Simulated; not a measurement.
# Se2Co3Sc, r2SCAN +U: a self-consistent calculation at fixed positions

Program: an electronic-structure code (development build), plane waves with its own PAW datasets. The cell is a known structure type with other elements put in, at an estimated volume. It was generated, and needn't be a real material.

## Input

Lengths are in Å, energies in eV and positions fractional. Keys for the starting density, mixing and convergence are left out.

```yaml
crystal:
  lattice:
    - [2.821971, 4.887794, 0.0]
    - [-2.821971, 4.887794, 0.0]
    - [0.0, 0.0, 3.540291]
  atoms:
    - { symbol: Se, position: [0.3333, 0.3334, 0.0] }
    - { symbol: Se, position: [0.6666, 0.6667, 0.0] }
    - { symbol: Co, position: [0.5, 0.5, 0.5] }
    - { symbol: Co, position: [0.5, 0.0, 0.5] }
    - { symbol: Co, position: [0.0, 0.5, 0.5] }
    - { symbol: Sc, position: [0.0, 0.0, 0.0] }
kpoints:
  mp_grid: { grid: [4, 4, 5], shift: [0.0, 0.0, 0.0] }
magnetization:
  spin_polarized: false
scf:
  occupations: { method: fermi_dirac, width: 0.0253 }
  lower_state_search: "off"
hamiltonian:
  pseudopotentials: { kind: paw }
  xc: r2scan
  hubbard:
    projectors: all-electron-ortho-atomic
    sites: [{ species: Co, l: d, u: 1.94, j: 0.46 }]
basis:
  ecutwfc: 500
```

## Result

- Free energy: -28488.0599 eV per cell, -4748.0100 eV per atom (its zero depends on the PAW datasets)
- Energy extrapolated to zero smearing: -28488.0519 eV per cell
- Valence electrons: 94
- k-points at the start of the run: 21
- Spin: not polarised

Electrons near each atom are the smooth valence density's integral over a sphere (radii in Å: Se 1.40, Co 1.39, Sc 1.40). The spheres may overlap, only waves up to 11 Å⁻¹ are summed, and the values aren't ionic charges.

| Atom | Electrons |
|---|---|
| Se 1 | 15.35 |
| Se 2 | 15.35 |
| Co 3 | 16.75 |
| Co 4 | 16.75 |
| Co 5 | 16.75 |
| Sc 6 | 9.17 |

Eigenvalues of the Hubbard occupation matrices (for one spin):

- Co 3 3d: 0.55 0.80 0.83 0.90 0.96
- Co 4 3d: 0.55 0.80 0.83 0.90 0.96
- Co 5 3d: 0.55 0.80 0.83 0.90 0.96

Long-wave Fourier components of the smooth valence density, as its integral over the cell times exp(-iG·r), in electrons:

| h k l | d, Å | Re | Im |
|---|---|---|---|
| 0 1 0 | 4.888 | -20.1 | 0.00 |
| 1 0 0 | 4.888 | -20.1 | 0.00 |
| 1 1 0 | 4.888 | -20.1 | 0.00 |
| 0 0 1 | 3.540 | -10.2 | 0.00 |
| 0 1 1 | 2.867 | 7.69 | 0.00 |
| 0 1 -1 | 2.867 | 7.69 | 0.00 |
| 1 0 1 | 2.867 | 7.69 | 0.00 |
| 1 0 -1 | 2.867 | 7.69 | 0.00 |
| 1 1 1 | 2.867 | 7.69 | 0.00 |
| 1 1 -1 | 2.867 | 7.69 | 0.00 |
| 1 -1 0 | 2.822 | 14.3 | 0.01 |
| 1 2 0 | 2.822 | 14.3 | -0.01 |
| 2 1 0 | 2.822 | 14.3 | 0.01 |
| 0 2 0 | 2.444 | 29.4 | 0.01 |

This state isn't known to be the ground state.
